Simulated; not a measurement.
# Zn2O8C8H8, a composed functional: a self-consistent calculation at fixed positions

Program: an electronic-structure code (development build), plane waves with its own PAW datasets. The cell is strained, with displaced atoms. It was generated, and needn't be a real material.

## Input

Lengths are in Å, energies in eV and positions fractional. Keys for the starting density, mixing and convergence are left out.

```yaml
crystal:
  lattice:
    - [7.577459, 5.977042, 0.063975]
    - [3.786749, -2.986011, -0.040178]
    - [1.989051, -0.070848, -5.979696]
  atoms:
    - { symbol: Zn, position: [0.508862, 0.00134, 0.993488] }
    - { symbol: Zn, position: [0.991661, 0.014945, 0.001837] }
    - { symbol: O, position: [0.402559, 0.198932, 0.746791] }
    - { symbol: O, position: [0.903333, 0.204405, 0.763159] }
    - { symbol: O, position: [0.401801, 0.188629, 0.249628] }
    - { symbol: O, position: [0.89968, 0.189397, 0.247035] }
    - { symbol: C, position: [0.196623, 0.42293, 0.594476] }
    - { symbol: C, position: [0.699539, 0.401829, 0.58356] }
    - { symbol: C, position: [0.295997, 0.617423, 0.406573] }
    - { symbol: C, position: [0.795054, 0.614216, 0.409759] }
    - { symbol: H, position: [0.118044, 0.538463, 0.660891] }
    - { symbol: H, position: [0.61379, 0.525252, 0.670864] }
    - { symbol: H, position: [0.224868, 0.776739, 0.338585] }
    - { symbol: H, position: [0.738418, 0.753677, 0.330588] }
    - { symbol: H, position: [0.154701, 0.307835, 0.501381] }
    - { symbol: H, position: [0.650953, 0.291866, 0.489517] }
    - { symbol: H, position: [0.352555, 0.699948, 0.498407] }
    - { symbol: H, position: [0.852658, 0.698954, 0.507857] }
    - { symbol: C, position: [0.277994, 0.202621, 0.745417] }
    - { symbol: C, position: [0.775217, 0.186431, 0.753988] }
    - { symbol: C, position: [0.400055, 0.437531, 0.257811] }
    - { symbol: C, position: [0.90025, 0.463675, 0.234785] }
    - { symbol: O, position: [0.199261, 0.011654, 0.911944] }
    - { symbol: O, position: [0.704885, 0.014347, 0.910818] }
    - { symbol: O, position: [0.492897, 0.586755, 0.097762] }
    - { symbol: O, position: [0.997053, 0.576113, 0.098088] }
kpoints:
  mp_grid: { grid: [2, 4, 3], shift: [0.5, 0.5, 0.0] }
magnetization:
  spin_polarized: false
scf:
  occupations: { method: fermi_dirac }
  lower_state_search: "off"
hamiltonian:
  pseudopotentials: { kind: paw }
  xc: { exchange: slater, correlation: vwn5 }
basis:
  ecutwfc: 420
```

## Result

- Free energy: -13000.3087 eV per cell, -500.0119 eV per atom (its zero depends on the PAW datasets)
- Energy extrapolated to zero smearing: -13000.3087 eV per cell
- Valence electrons: 112
- k-points at the start of the run: 12
- Spin: not polarised

Electrons near each atom are the smooth valence density's integral over a sphere (radii in Å: Zn 1.40, O 0.95, C 1.06, H 0.66). The spheres may overlap, only waves up to 11 Å⁻¹ are summed, and the values aren't ionic charges.

| Atom | Electrons |
|---|---|
| Zn 1 | 11.87 |
| Zn 2 | 12.10 |
| O 3 | 6.04 |
| O 4 | 5.97 |
| O 5 | 6.02 |
| O 6 | 5.91 |
| C 7 | 4.91 |
| C 8 | 4.69 |
| C 9 | 4.77 |
| C 10 | 4.80 |
| H 11 | 1.11 |
| H 12 | 0.93 |
| H 13 | 1.00 |
| H 14 | 1.18 |
| H 15 | 0.84 |
| H 16 | 0.81 |
| H 17 | 0.87 |
| H 18 | 0.81 |
| C 19 | 5.47 |
| C 20 | 5.49 |
| C 21 | 5.49 |
| C 22 | 5.53 |
| O 23 | 5.77 |
| O 24 | 5.95 |
| O 25 | 5.82 |
| O 26 | 5.98 |

Long-wave Fourier components of the smooth valence density, as its integral over the cell times exp(-iG·r), in electrons:

| h k l | d, Å | Re | Im |
|---|---|---|---|
| 1 0 0 | 9.224 | 0.24 | 1.14 |
| 0 0 1 | 5.976 | 23.7 | -0.41 |
| 1 0 1 | 5.501 | 1.19 | 1.35 |
| 1 0 -1 | 4.640 | 0.84 | 1.95 |
| 2 0 0 | 4.612 | 12.1 | 19.8 |
| 0 1 0 | 4.575 | 12.2 | -21.1 |
| 1 1 0 | 4.434 | 0.07 | 0.77 |
| 1 1 1 | 4.223 | -0.05 | -1.12 |
| 0 1 1 | 4.093 | 42.2 | 15.8 |
| 2 0 1 | 4.029 | 41.9 | -17.6 |
| 1 -1 0 | 3.829 | -0.72 | 1.97 |
| 2 1 1 | 3.628 | -8.52 | -0.73 |
| 2 1 0 | 3.593 | 21.6 | -1.58 |
| 1 -1 -1 | 3.394 | 0.27 | 3.11 |

This state isn't known to be the ground state.
